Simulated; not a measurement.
# CeTm, a composed functional: a self-consistent calculation at fixed positions

Program: an electronic-structure code (development build), plane waves with its own PAW datasets. The cell is a known structure type with other elements put in, at an estimated volume. It was generated, and needn't be a real material.

## Input

Lengths are in Å, energies in eV and positions fractional. Keys for the starting density, mixing and convergence are left out.

```yaml
crystal:
  lattice:
    - [0.0, 3.08060659, 3.08060659]
    - [3.08060659, 0.0, 3.08060659]
    - [3.08060659, 3.08060659, 0.0]
  atoms:
    - { symbol: Ce, position: [0.0, 0.0, 0.0] }
    - { symbol: Tm, position: [0.5, 0.5, 0.5] }
kpoints:
  mp_grid: { grid: [5, 5, 5], shift: [0.0, 0.0, 0.0] }
magnetization:
  spin_polarized: false
scf:
  occupations: { method: fermi_dirac }
  lower_state_search: "off"
hamiltonian:
  pseudopotentials: { kind: paw }
  xc: { exchange: { pbe: 0.73, slater: 0.27 }, correlation: pbe }
basis:
  ecutwfc: 420
```

## Result

- Free energy: -19336.3491 eV per cell, -9668.1745 eV per atom (its zero depends on the PAW datasets)
- Energy extrapolated to zero smearing: -19336.1446 eV per cell
- Valence electrons: 35
- k-points at the start of the run: 10
- Spin: not polarised

Electrons near each atom are the smooth valence density's integral over a sphere (radii in Å: Ce 1.40, Tm 1.40). The spheres may overlap, only waves up to 11 Å⁻¹ are summed, and the values aren't ionic charges.

| Atom | Electrons |
|---|---|
| Ce 1 | 9.52 |
| Tm 2 | 21.16 |

Long-wave Fourier components of the smooth valence density, as its integral over the cell times exp(-iG·r), in electrons:

| h k l | d, Å | Re | Im |
|---|---|---|---|
| 0 1 0 | 3.557 | -11.4 | 0.00 |
| 1 0 0 | 3.557 | -11.4 | 0.00 |
| 0 0 1 | 3.557 | -11.4 | 0.00 |
| 1 1 1 | 3.557 | -11.4 | 0.00 |
| 0 1 1 | 3.081 | 20.6 | 0.00 |
| 1 0 1 | 3.081 | 20.6 | 0.00 |
| 1 1 0 | 3.081 | 20.6 | 0.00 |
| 0 1 -1 | 2.178 | 14.8 | 0.00 |
| 1 0 -1 | 2.178 | 14.8 | 0.00 |
| 1 1 2 | 2.178 | 14.8 | 0.00 |
| 1 2 1 | 2.178 | 14.8 | 0.00 |
| 1 -1 0 | 2.178 | 14.8 | 0.00 |
| 2 1 1 | 2.178 | 14.8 | 0.00 |
| 0 2 1 | 1.858 | -9.76 | 0.00 |

This state isn't known to be the ground state.
